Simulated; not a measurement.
# Li2CaF8Hf, PBE: a self-consistent calculation at fixed positions

Program: an electronic-structure code (development build), plane waves with its own PAW datasets. The cell is strained, with displaced atoms. It was generated, and needn't be a real material.

## Input

Lengths are in Å, energies in eV and positions fractional. Keys for the starting density, mixing and convergence are left out.

```yaml
crystal:
  lattice:
    - [0.005735, 5.206754, -0.000159]
    - [5.211026, 0.005735, -0.001181]
    - [2.609597, 2.606408, -5.375386]
  atoms:
    - { symbol: Li, position: [0.488328, 0.463482, 0.004909] }
    - { symbol: Ca, position: [0.996645, 0.012466, 0.966] }
    - { symbol: F, position: [0.558298, 0.680362, 0.203465] }
    - { symbol: F, position: [0.282399, 0.709562, 0.811823] }
    - { symbol: F, position: [0.243302, 0.083364, 0.201387] }
    - { symbol: F, position: [0.872812, 0.47846, 0.828737] }
    - { symbol: F, position: [0.973635, 0.625895, 0.353009] }
    - { symbol: F, position: [0.403768, 0.409027, 0.626342] }
    - { symbol: F, position: [0.61255, 0.007129, 0.391537] }
    - { symbol: F, position: [0.985885, 0.0041, 0.627953] }
    - { symbol: Hf, position: [0.264488, 0.72218, 0.501816] }
    - { symbol: Li, position: [0.739951, 0.254424, 0.480473] }
kpoints:
  mp_grid: { grid: [4, 4, 4], shift: [0.0, 0.0, 0.5] }
magnetization:
  spin_polarized: false
scf:
  occupations: { method: fermi_dirac }
  lower_state_search: "off"
hamiltonian:
  pseudopotentials: { kind: paw }
  xc: pbe
basis:
  ecutwfc: 420
```

## Result

- Free energy: -24433.2672 eV per cell, -2036.1056 eV per atom (its zero depends on the PAW datasets)
- Energy extrapolated to zero smearing: -24433.2672 eV per cell
- Valence electrons: 98
- k-points at the start of the run: 32
- Spin: not polarised

Electrons near each atom are the smooth valence density's integral over a sphere (radii in Å: Li 1.40, Ca 1.40, F 0.96, Hf 1.40). The spheres may overlap, only waves up to 11 Å⁻¹ are summed, and the values aren't ionic charges.

| Atom | Electrons |
|---|---|
| Li 1 | 3.27 |
| Ca 2 | 8.42 |
| F 3 | 6.77 |
| F 4 | 6.78 |
| F 5 | 6.75 |
| F 6 | 6.75 |
| F 7 | 6.72 |
| F 8 | 6.89 |
| F 9 | 6.77 |
| F 10 | 6.74 |
| Hf 11 | 24.69 |
| Li 12 | 3.46 |

Long-wave Fourier components of the smooth valence density, as its integral over the cell times exp(-iG·r), in electrons:

| h k l | d, Å | Re | Im |
|---|---|---|---|
| 0 0 1 | 5.375 | -23.3 | 0.81 |
| 0 1 1 | 4.690 | 6.16 | -25.0 |
| 0 1 0 | 4.688 | -0.76 | 26.3 |
| 1 0 1 | 4.686 | 10.2 | 24.4 |
| 1 0 0 | 4.686 | 3.22 | -22.5 |
| 1 1 1 | 3.687 | -18.1 | 2.24 |
| 1 -1 0 | 3.679 | -11.0 | 2.90 |
| 1 1 2 | 3.041 | 22.3 | 1.20 |
| 1 1 0 | 3.040 | 25.8 | -0.45 |
| 1 -1 -1 | 3.036 | 24.0 | -4.95 |
| 1 -1 1 | 3.036 | 19.3 | -6.35 |
| 0 1 2 | 2.953 | -3.27 | 4.12 |
| 0 1 -1 | 2.952 | -0.89 | -6.72 |
| 1 0 2 | 2.952 | -7.64 | -2.50 |

This state isn't known to be the ground state.
